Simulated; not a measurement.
# K2Ni2Br6, PBE: a self-consistent calculation at fixed positions

Program: an electronic-structure code (development build), plane waves with its own PAW datasets. The cell is a known structure type with other elements put in, then strained and with its atoms displaced. It was generated, and needn't be a real material.

## Input

Lengths are in Å, energies in eV and positions fractional. Keys for the starting density, mixing and convergence are left out.

```yaml
crystal:
  lattice:
    - [7.21805, -0.02587, 0.014819]
    - [-3.631429, 6.254785, -0.006954]
    - [0.012368, 0.000439, 6.041922]
  atoms:
    - { symbol: K, position: [0.363657, 0.725351, 0.745266] }
    - { symbol: K, position: [0.67797, 0.355855, 0.237114] }
    - { symbol: Ni, position: [0.008229, 0.005534, 0.043746] }
    - { symbol: Ni, position: [0.963103, 0.008738, 0.516268] }
    - { symbol: Br, position: [0.181961, 0.315354, 0.296229] }
    - { symbol: Br, position: [0.848699, 0.198429, 0.739201] }
    - { symbol: Br, position: [0.684137, 0.85224, 0.239253] }
    - { symbol: Br, position: [0.848788, 0.65675, 0.739868] }
    - { symbol: Br, position: [0.145583, 0.850483, 0.225549] }
    - { symbol: Br, position: [0.284332, 0.160953, 0.763273] }
kpoints:
  mp_grid: { grid: [3, 3, 3], shift: [0.5, 0.5, 0.0] }
magnetization:
  spin_polarized: false
scf:
  occupations: { method: fermi_dirac }
  lower_state_search: "off"
hamiltonian:
  pseudopotentials: { kind: paw }
  xc: pbe
basis:
  ecutwfc: 420
```

## Result

- Free energy: -31461.3564 eV per cell, -3146.1356 eV per atom (its zero depends on the PAW datasets)
- Energy extrapolated to zero smearing: -31461.1901 eV per cell
- Valence electrons: 96
- k-points at the start of the run: 14
- Spin: not polarised

Electrons near each atom are the smooth valence density's integral over a sphere (radii in Å: K 1.40, Ni 1.38, Br 1.40). The spheres may overlap, only waves up to 11 Å⁻¹ are summed, and the values aren't ionic charges.

| Atom | Electrons |
|---|---|
| K 1 | 7.79 |
| K 2 | 7.80 |
| Ni 3 | 17.79 |
| Ni 4 | 17.59 |
| Br 5 | 6.16 |
| Br 6 | 6.11 |
| Br 7 | 6.16 |
| Br 8 | 6.06 |
| Br 9 | 6.27 |
| Br 10 | 6.13 |

Long-wave Fourier components of the smooth valence density, as its integral over the cell times exp(-iG·r), in electrons:

| h k l | d, Å | Re | Im |
|---|---|---|---|
| 1 -1 0 | 6.268 | 32.3 | 2.35 |
| 0 1 0 | 6.242 | 33.7 | -1.54 |
| 1 0 0 | 6.229 | 33.7 | 3.29 |
| 0 0 1 | 6.042 | -0.81 | -2.44 |
| 1 -1 1 | 4.358 | -5.11 | -12.7 |
| 1 0 1 | 4.345 | 2.74 | -6.15 |
| 1 -1 -1 | 4.343 | 4.00 | -1.10 |
| 0 1 1 | 4.342 | -3.20 | -0.47 |
| 0 1 -1 | 4.341 | 4.47 | 3.45 |
| 1 0 -1 | 4.329 | -4.53 | -1.17 |
| 1 -2 0 | 3.616 | 31.7 | 10.4 |
| 2 -1 0 | 3.609 | 31.7 | 0.96 |
| 1 1 0 | 3.594 | 31.9 | -4.33 |
| 2 -2 0 | 3.134 | 13.6 | 5.23 |

This state isn't known to be the ground state.
